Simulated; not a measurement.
# Ga2Pt2Mn2, a composed functional: a self-consistent calculation at fixed positions

Program: an electronic-structure code (development build), plane waves with its own PAW datasets. The cell matches entry 1523336 of the Crystallography Open Database, at 0.992 times its volume per atom.

## Input

Lengths are in Å, energies in eV and positions fractional. Keys for the starting density, mixing and convergence are left out.

```yaml
crystal:
  lattice:
    - [4.315726, 0.0, 0.0]
    - [-2.157863, 3.73753, 0.0]
    - [0.0, 0.0, 5.560186]
  atoms:
    - { symbol: Ga, position: [0.3333, 0.6667, 0.75] }
    - { symbol: Ga, position: [0.6666, 0.3333, 0.25] }
    - { symbol: Pt, position: [0.3333, 0.6667, 0.25] }
    - { symbol: Pt, position: [0.6666, 0.3333, 0.75] }
    - { symbol: Mn, position: [0.0, 0.0, 0.0] }
    - { symbol: Mn, position: [0.0, 0.0, 0.5] }
kpoints:
  mp_grid: { grid: [3, 3, 2], shift: [0, 0, 0] }
magnetization:
  spin_polarized: false
scf:
  occupations: { method: gaussian, width: 0.0984 }
hamiltonian:
  pseudopotentials: { kind: paw }
  xc:
    exchange: pbe
    correlation: pbe
    exx: [{ coeff: 0.292, omega: 1.192 }, { coeff: 0.114 }]
basis:
  ecutwfc: 420
```

## Result

The hybrid ran on the mesh above. Its free energy and density were then corrected to a 5×5×3 mesh, by adding the change that a PBE run showed between the two meshes.

- Free energy: -40408.2448 eV per cell, -6734.7075 eV per atom (its zero depends on the PAW datasets)
- Valence electrons: 92
- k-points at the start of the run: 8
- Spin: not polarised

Electrons near each atom are the smooth valence density's integral over a sphere (radii in Å: Ga 1.40, Pt 1.40, Mn 1.40). The spheres may overlap, only waves up to 11 Å⁻¹ are summed, and the values aren't ionic charges.

| Atom | Electrons |
|---|---|
| Ga 1 | 12.33 |
| Ga 2 | 12.33 |
| Pt 3 | 17.14 |
| Pt 4 | 17.14 |
| Mn 5 | 14.26 |
| Mn 6 | 14.26 |

Long-wave Fourier components of the smooth valence density, as its integral over the cell times exp(-iG·r), in electrons:

| h k l | d, Å | Re | Im |
|---|---|---|---|
| 0 1 0 | 3.737 | 0.43 | 0.00 |
| 1 0 0 | 3.737 | 0.39 | -0.01 |
| 1 -1 0 | 3.737 | 0.39 | -0.01 |
| 0 1 1 | 3.102 | 3.42 | 0.00 |
| 0 1 -1 | 3.102 | -3.42 | 0.00 |
| 1 0 1 | 3.102 | -3.39 | 0.00 |
| 1 0 -1 | 3.102 | 3.39 | 0.00 |
| 1 -1 1 | 3.102 | 3.39 | 0.00 |
| 1 -1 -1 | 3.102 | -3.39 | 0.00 |
| 0 0 2 | 2.780 | -17.9 | 0.00 |
| 0 1 2 | 2.231 | 31.6 | 0.00 |
| 0 1 -2 | 2.231 | 31.6 | 0.00 |
| 1 0 2 | 2.231 | 31.6 | 0.00 |
| 1 0 -2 | 2.231 | 31.6 | 0.00 |

This state isn't known to be the ground state.
